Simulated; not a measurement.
# Be6CuSn, PBE: a self-consistent calculation at fixed positions

Program: an electronic-structure code (development build), plane waves with its own PAW datasets. The cell is a known structure type with other elements put in, at an estimated volume. It was generated, and needn't be a real material.

## Input

Lengths are in Å, energies in eV and positions fractional. Keys for the starting density, mixing and convergence are left out.

```yaml
crystal:
  lattice:
    - [4.799413, 0.0, 0.0]
    - [-2.332428, 4.246171, 0.0]
    - [0.06346, -2.532281, 4.534597]
  atoms:
    - { symbol: Be, position: [0.2508, 0.8537, 0.7367] }
    - { symbol: Be, position: [0.7492, 0.1463, 0.2633] }
    - { symbol: Be, position: [0.5758, 0.4399, 0.7232] }
    - { symbol: Be, position: [0.4242, 0.5601, 0.2768] }
    - { symbol: Be, position: [0.8644, 0.1243, 0.7376] }
    - { symbol: Be, position: [0.1356, 0.8757, 0.2624] }
    - { symbol: Cu, position: [0.0, 0.0, 0.0] }
    - { symbol: Sn, position: [0.5, 0.0, 0.5] }
kpoints:
  mp_grid: { grid: [5, 5, 4], shift: [0.0, 0.5, 0.5] }
magnetization:
  spin_polarized: false
scf:
  occupations: { method: fermi_dirac }
  lower_state_search: "off"
hamiltonian:
  pseudopotentials: { kind: paw }
  xc: pbe
basis:
  ecutwfc: 420
```

## Result

- Free energy: -13184.1575 eV per cell, -1648.0197 eV per atom (its zero depends on the PAW datasets)
- Energy extrapolated to zero smearing: -13184.1175 eV per cell
- Valence electrons: 45
- k-points at the start of the run: 50
- Spin: not polarised

Electrons near each atom are the smooth valence density's integral over a sphere (radii in Å: Be 1.31, Cu 1.40, Sn 1.40). The spheres may overlap, only waves up to 11 Å⁻¹ are summed, and the values aren't ionic charges.

| Atom | Electrons |
|---|---|
| Be 1 | 2.86 |
| Be 2 | 2.86 |
| Be 3 | 2.75 |
| Be 4 | 2.75 |
| Be 5 | 2.88 |
| Be 6 | 2.88 |
| Cu 7 | 19.40 |
| Sn 8 | 14.34 |

Long-wave Fourier components of the smooth valence density, as its integral over the cell times exp(-iG·r), in electrons:

| h k l | d, Å | Re | Im |
|---|---|---|---|
| 0 0 1 | 4.535 | 5.28 | 0.00 |
| 1 0 0 | 4.075 | 5.63 | 0.00 |
| 1 -1 0 | 3.983 | 5.69 | 0.00 |
| 0 1 -1 | 3.972 | 5.68 | 0.00 |
| 0 1 0 | 3.707 | 26.4 | 0.00 |
| 1 -1 1 | 3.523 | 25.5 | 0.00 |
| 1 0 -1 | 3.493 | 25.4 | 0.00 |
| 1 0 1 | 2.714 | 21.2 | 0.00 |
| 1 -1 -1 | 2.647 | 20.5 | 0.00 |
| 0 1 -2 | 2.571 | 20.2 | 0.00 |
| 1 1 -1 | 2.450 | 19.3 | 0.00 |
| 1 -2 1 | 2.419 | 18.7 | 0.00 |
| 2 -1 0 | 2.399 | 18.6 | 0.00 |
| 0 1 1 | 2.361 | 6.39 | 0.00 |

This state isn't known to be the ground state.
